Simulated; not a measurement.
# Bi6Li8, r2SCAN: a self-consistent calculation at fixed positions

Program: an electronic-structure code (development build), plane waves with its own PAW datasets. The cell is disordered. It was generated, and needn't be a real material.

## Input

Lengths are in Å, energies in eV and positions fractional. Keys for the starting density, mixing and convergence are left out.

```yaml
crystal:
  lattice:
    - [6.83216, -0.978213, -0.346123]
    - [-0.976535, 6.403023, 0.472698]
    - [2.84606, 0.649447, 8.398386]
  atoms:
    - { symbol: Bi, position: [0.877328, 0.663457, 0.204091] }
    - { symbol: Bi, position: [0.006543, 0.462332, 0.481138] }
    - { symbol: Bi, position: [0.401685, 0.424339, 0.232725] }
    - { symbol: Bi, position: [0.235753, 0.565855, 0.961636] }
    - { symbol: Bi, position: [0.072735, 0.997208, 0.664693] }
    - { symbol: Bi, position: [0.717549, 0.850353, 0.504133] }
    - { symbol: Li, position: [0.242274, 0.031876, 0.94289] }
    - { symbol: Li, position: [0.596913, 0.113944, 0.0687] }
    - { symbol: Li, position: [0.330998, 0.462109, 0.641601] }
    - { symbol: Li, position: [0.695488, 0.751474, 0.942758] }
    - { symbol: Li, position: [0.574298, 0.233744, 0.463019] }
    - { symbol: Li, position: [0.215375, 0.935053, 0.328467] }
    - { symbol: Li, position: [0.951765, 0.147775, 0.187532] }
    - { symbol: Li, position: [0.63889, 0.365006, 0.772997] }
kpoints:
  mp_grid: { grid: [3, 3, 2], shift: [0.0, 0.5, 0.5] }
magnetization:
  spin_polarized: false
scf:
  occupations: { method: fermi_dirac }
  lower_state_search: "off"
hamiltonian:
  pseudopotentials: { kind: paw }
  xc: r2scan
basis:
  ecutwfc: 500
```

## Result

- Free energy: -76109.0974 eV per cell, -5436.3641 eV per atom (its zero depends on the PAW datasets)
- Energy extrapolated to zero smearing: -76109.0116 eV per cell
- Valence electrons: 114
- k-points at the start of the run: 9
- Spin: not polarised

Electrons near each atom are the smooth valence density's integral over a sphere (radii in Å: Bi 1.40, Li 1.40). The spheres may overlap, only waves up to 11 Å⁻¹ are summed, and the values aren't ionic charges.

| Atom | Electrons |
|---|---|
| Bi 1 | 12.91 |
| Bi 2 | 12.86 |
| Bi 3 | 12.88 |
| Bi 4 | 12.86 |
| Bi 5 | 12.84 |
| Bi 6 | 12.84 |
| Li 7 | 2.49 |
| Li 8 | 2.41 |
| Li 9 | 2.56 |
| Li 10 | 2.51 |
| Li 11 | 2.53 |
| Li 12 | 2.55 |
| Li 13 | 2.52 |
| Li 14 | 2.41 |

Long-wave Fourier components of the smooth valence density, as its integral over the cell times exp(-iG·r), in electrons:

| h k l | d, Å | Re | Im |
|---|---|---|---|
| 0 0 1 | 8.445 | -12.3 | -12.8 |
| 1 0 0 | 6.305 | 16.6 | -4.56 |
| 0 1 0 | 6.108 | -17.1 | 12.0 |
| 1 0 1 | 5.986 | -4.45 | -10.4 |
| 0 1 1 | 5.442 | -9.15 | 21.0 |
| 1 -1 0 | 5.352 | 16.9 | 2.81 |
| 1 -1 1 | 4.729 | -9.98 | -3.33 |
| 0 1 -1 | 4.570 | -11.7 | -16.2 |
| 1 0 -1 | 4.452 | -17.5 | -19.2 |
| 1 -1 -1 | 4.338 | 1.89 | 0.67 |
| 0 0 2 | 4.222 | 7.33 | -9.55 |
| 1 0 2 | 4.128 | 7.44 | -4.16 |
| 1 1 1 | 3.931 | 22.4 | 20.7 |
| 0 1 2 | 3.813 | -1.08 | -0.73 |

This state isn't known to be the ground state.
